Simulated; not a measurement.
# Ba2Tl4Cl6, r2SCAN with spin-orbit coupling: a self-consistent calculation at fixed positions

Program: an electronic-structure code (development build), plane waves with its own PAW datasets. The cell is a known structure type with other elements put in, at an estimated volume. It was generated, and needn't be a real material.

## Input

Lengths are in Å, energies in eV and positions fractional. Keys for the starting density, mixing and convergence are left out.

```yaml
crystal:
  lattice:
    - [4.99191, 6.247351, 0.0]
    - [4.99191, -6.247351, 0.0]
    - [0.0, 0.0, -5.880503]
  atoms:
    - { symbol: Ba, position: [0.6846, 0.3154, 0.75] }
    - { symbol: Ba, position: [0.3154, 0.6846, 0.25] }
    - { symbol: Tl, position: [0.8358, 0.8358, 0.0] }
    - { symbol: Tl, position: [0.1642, 0.1642, 0.5] }
    - { symbol: Tl, position: [0.1642, 0.1642, 0.0] }
    - { symbol: Tl, position: [0.8358, 0.8358, 0.5] }
    - { symbol: Cl, position: [0.1133, 0.8867, 0.75] }
    - { symbol: Cl, position: [0.8867, 0.1133, 0.25] }
    - { symbol: Cl, position: [0.5992, 0.831, 0.75] }
    - { symbol: Cl, position: [0.4008, 0.169, 0.25] }
    - { symbol: Cl, position: [0.831, 0.5992, 0.25] }
    - { symbol: Cl, position: [0.169, 0.4008, 0.75] }
kpoints:
  mp_grid: { grid: [3, 3, 3], shift: [0.5, 0.5, 0.0] }
magnetization:
  noncollinear: true
  spin_orbit: true
scf:
  occupations: { method: cold, width: 0.0328 }
hamiltonian:
  pseudopotentials: { kind: paw_fr }
  xc: r2scan
basis:
  ecutwfc: 500
```

## Result

- Free energy: -64104.9864 eV per cell, -5342.0822 eV per atom (its zero depends on the PAW datasets)
- Energy extrapolated to zero smearing: -64104.9852 eV per cell
- Valence electrons: 114
- k-points at the start of the run: 8
- Spin: spinor wavefunctions, with every site's spin moment under 0.01 μB

Electrons near each atom are the smooth valence density's integral over a sphere (radii in Å: Ba 1.40, Tl 1.40, Cl 1.28). The spheres may overlap, only waves up to 11 Å⁻¹ are summed, and the values aren't ionic charges.

| Atom | Electrons |
|---|---|
| Ba 1 | 7.26 |
| Ba 2 | 7.26 |
| Tl 3 | 11.67 |
| Tl 4 | 11.67 |
| Tl 5 | 11.67 |
| Tl 6 | 11.67 |
| Cl 7 | 6.38 |
| Cl 8 | 6.38 |
| Cl 9 | 6.40 |
| Cl 10 | 6.40 |
| Cl 11 | 6.40 |
| Cl 12 | 6.40 |

Long-wave Fourier components of the smooth valence density, as its integral over the cell times exp(-iG·r), in electrons:

| h k l | d, Å | Re | Im |
|---|---|---|---|
| 0 1 0 | 7.800 | 23.1 | 0.00 |
| 1 0 0 | 7.800 | 23.1 | 0.00 |
| 1 -1 0 | 6.247 | 38.5 | 0.00 |
| 1 1 0 | 4.992 | -15.6 | 0.00 |
| 0 1 1 | 4.696 | 0.63 | 0.00 |
| 0 1 -1 | 4.696 | -0.63 | 0.00 |
| 1 0 1 | 4.696 | -0.63 | 0.00 |
| 1 0 -1 | 4.696 | 0.63 | 0.00 |
| 1 -1 1 | 4.282 | -2.08 | 0.00 |
| 1 -1 -1 | 4.282 | 2.08 | 0.00 |
| 0 2 0 | 3.900 | -23.7 | 0.00 |
| 2 0 0 | 3.900 | -23.7 | 0.00 |
| 1 -2 0 | 3.844 | 24.3 | 0.00 |
| 2 -1 0 | 3.844 | 24.3 | 0.00 |

A later search on this cell and these settings reached a lower state, so the state above isn't the ground state.
